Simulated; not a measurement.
# Sm2Cs2Se6Zn2, PBE: a self-consistent calculation at fixed positions

Program: an electronic-structure code (development build), plane waves with its own PAW datasets. The cell is strained, with displaced atoms. It was generated, and needn't be a real material.

## Input

Lengths are in Å, energies in eV and positions fractional. Keys for the starting density, mixing and convergence are left out.

```yaml
crystal:
  lattice:
    - [4.321377, 0.025734, 0.037946]
    - [2.112353, -7.889395, 0.047382]
    - [-0.100459, 0.040043, -11.323548]
  atoms:
    - { symbol: Sm, position: [0.030511, 0.001982, 0.992189] }
    - { symbol: Sm, position: [0.967974, 0.017845, 0.483837] }
    - { symbol: Cs, position: [0.710498, 0.520947, 0.767215] }
    - { symbol: Cs, position: [0.241264, 0.49828, 0.25136] }
    - { symbol: Se, position: [0.370616, 0.216522, 0.943312] }
    - { symbol: Se, position: [0.633655, 0.738043, 0.439409] }
    - { symbol: Se, position: [0.644073, 0.759597, 0.062713] }
    - { symbol: Se, position: [0.353483, 0.253726, 0.56172] }
    - { symbol: Se, position: [0.051992, 0.895971, 0.750017] }
    - { symbol: Se, position: [0.910293, 0.097299, 0.254446] }
    - { symbol: Zn, position: [0.487188, 0.046526, 0.771909] }
    - { symbol: Zn, position: [0.58358, 0.910491, 0.258683] }
kpoints:
  mp_grid: { grid: [4, 3, 2], shift: [0.5, 0.5, 0.5] }
magnetization:
  spin_polarized: false
scf:
  occupations: { method: fermi_dirac }
  lower_state_search: "off"
hamiltonian:
  pseudopotentials: { kind: paw }
  xc: pbe
basis:
  ecutwfc: 420
```

## Result

- Free energy: -67289.5892 eV per cell, -5607.4658 eV per atom (its zero depends on the PAW datasets)
- Energy extrapolated to zero smearing: -67288.7677 eV per cell
- Valence electrons: 170
- k-points at the start of the run: 12
- Spin: not polarised

Electrons near each atom are the smooth valence density's integral over a sphere (radii in Å: Sm 1.40, Cs 1.40, Se 1.40, Zn 1.40). The spheres may overlap, only waves up to 11 Å⁻¹ are summed, and the values aren't ionic charges.

| Atom | Electrons |
|---|---|
| Sm 1 | 13.71 |
| Sm 2 | 13.64 |
| Cs 3 | 6.70 |
| Cs 4 | 6.69 |
| Se 5 | 15.17 |
| Se 6 | 14.99 |
| Se 7 | 15.03 |
| Se 8 | 14.95 |
| Se 9 | 15.12 |
| Se 10 | 15.16 |
| Zn 11 | 11.28 |
| Zn 12 | 11.31 |

Long-wave Fourier components of the smooth valence density, as the integral over the cell of the density times exp(-iG·r), in electrons:

| h k l | d, Å | Re | Im |
|---|---|---|---|
| 0 0 1 | 11.322 | 1.45 | -1.40 |
| 0 1 0 | 7.902 | 60.7 | 2.67 |
| 0 1 -1 | 6.502 | -7.06 | -0.12 |
| 0 1 1 | 6.458 | 17.3 | 2.23 |
| 0 0 2 | 5.661 | 5.37 | 9.24 |
| 0 1 -2 | 4.618 | -3.93 | -12.7 |
| 0 1 2 | 4.586 | -3.62 | 1.84 |
| 1 0 0 | 4.181 | -7.43 | 6.93 |
| 1 1 0 | 4.155 | -12.6 | 2.12 |
| 0 2 0 | 3.951 | 0.46 | -5.12 |
| 1 0 -1 | 3.941 | -23.7 | -1.50 |
| 1 1 -1 | 3.925 | 5.52 | -2.31 |
| 1 0 1 | 3.903 | 20.4 | -4.58 |
| 1 1 1 | 3.877 | -12.8 | -3.03 |

This state isn't known to be the ground state. Spin polarisation was switched off, and a magnetic state may lie much lower.
